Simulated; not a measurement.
# Se4As4Nd4, r2SCAN: a self-consistent calculation at fixed positions

Program: an electronic-structure code (development build), plane waves with its own PAW datasets. The cell matches entry 7222850 of the Crystallography Open Database, at 1.043 times its volume per atom.

## Input

Lengths are in Å, energies in eV and positions fractional. Keys for the starting density, mixing and convergence are left out.

```yaml
crystal:
  lattice:
    - [4.092506, 0.0, 0.0]
    - [0.0, 4.093013, 0.0]
    - [0.0, 0.0, 17.892927]
  atoms:
    - { symbol: Se, position: [0.248, 0.7465, 0.18591] }
    - { symbol: Se, position: [0.252, 0.7535, 0.68591] }
    - { symbol: Se, position: [0.752, 0.2535, 0.81409] }
    - { symbol: Se, position: [0.748, 0.2465, 0.31409] }
    - { symbol: As, position: [0.2362, 0.2638, 0.99997] }
    - { symbol: As, position: [0.2638, 0.2362, 0.49997] }
    - { symbol: As, position: [0.7638, 0.7362, 3.0e-05] }
    - { symbol: As, position: [0.7362, 0.7638, 0.50003] }
    - { symbol: Nd, position: [0.2454, 0.7444, 0.35971] }
    - { symbol: Nd, position: [0.2546, 0.7556, 0.85971] }
    - { symbol: Nd, position: [0.7546, 0.2556, 0.64029] }
    - { symbol: Nd, position: [0.7454, 0.2444, 0.14029] }
kpoints:
  mp_grid: { grid: [5, 5, 1], shift: [0.5, 0.5, 0.0] }
magnetization:
  spin_polarized: false
scf:
  occupations: { method: fermi_dirac, width: 0.0182 }
  lower_state_search: standard
hamiltonian:
  pseudopotentials: { kind: paw }
  xc: r2scan
basis:
  ecutwfc: 500
```

## Result

- Free energy: -70758.9644 eV per cell, -5896.5804 eV per atom (its zero depends on the PAW datasets)
- Energy extrapolated to zero smearing: -70758.9052 eV per cell
- Valence electrons: 180
- k-points at the start of the run: 13
- Spin: not polarised

Electrons near each atom are the smooth valence density's integral over a sphere (radii in Å: Se 1.40, As 1.40, Nd 1.40). The spheres may overlap, only waves up to 11 Å⁻¹ are summed, and the values aren't ionic charges.

| Atom | Electrons |
|---|---|
| Se 1 | 15.13 |
| Se 2 | 15.13 |
| Se 3 | 15.13 |
| Se 4 | 15.13 |
| As 5 | 13.89 |
| As 6 | 13.89 |
| As 7 | 13.89 |
| As 8 | 13.89 |
| Nd 9 | 11.44 |
| Nd 10 | 11.44 |
| Nd 11 | 11.44 |
| Nd 12 | 11.44 |

Long-wave Fourier components of the smooth valence density, as its integral over the cell times exp(-iG·r), in electrons:

| h k l | d, Å | Re | Im |
|---|---|---|---|
| 0 0 2 | 8.947 | 5.03 | 0.00 |
| 0 0 4 | 4.473 | 11.7 | 0.00 |
| 0 1 1 | 3.990 | -3.74 | 0.00 |
| 0 1 -1 | 3.990 | -3.74 | 0.00 |
| 1 0 1 | 3.990 | 3.69 | 0.00 |
| 1 0 -1 | 3.990 | 3.69 | 0.00 |
| 0 1 2 | 3.722 | 3.63 | 0.00 |
| 0 1 -2 | 3.722 | -3.63 | 0.00 |
| 1 0 2 | 3.722 | -3.59 | 0.00 |
| 1 0 -2 | 3.722 | 3.59 | 0.00 |
| 0 1 3 | 3.375 | -3.69 | 0.00 |
| 0 1 -3 | 3.375 | -3.69 | 0.00 |
| 1 0 3 | 3.374 | 3.95 | 0.00 |
| 1 0 -3 | 3.374 | 3.95 | 0.00 |

This state isn't known to be the ground state.
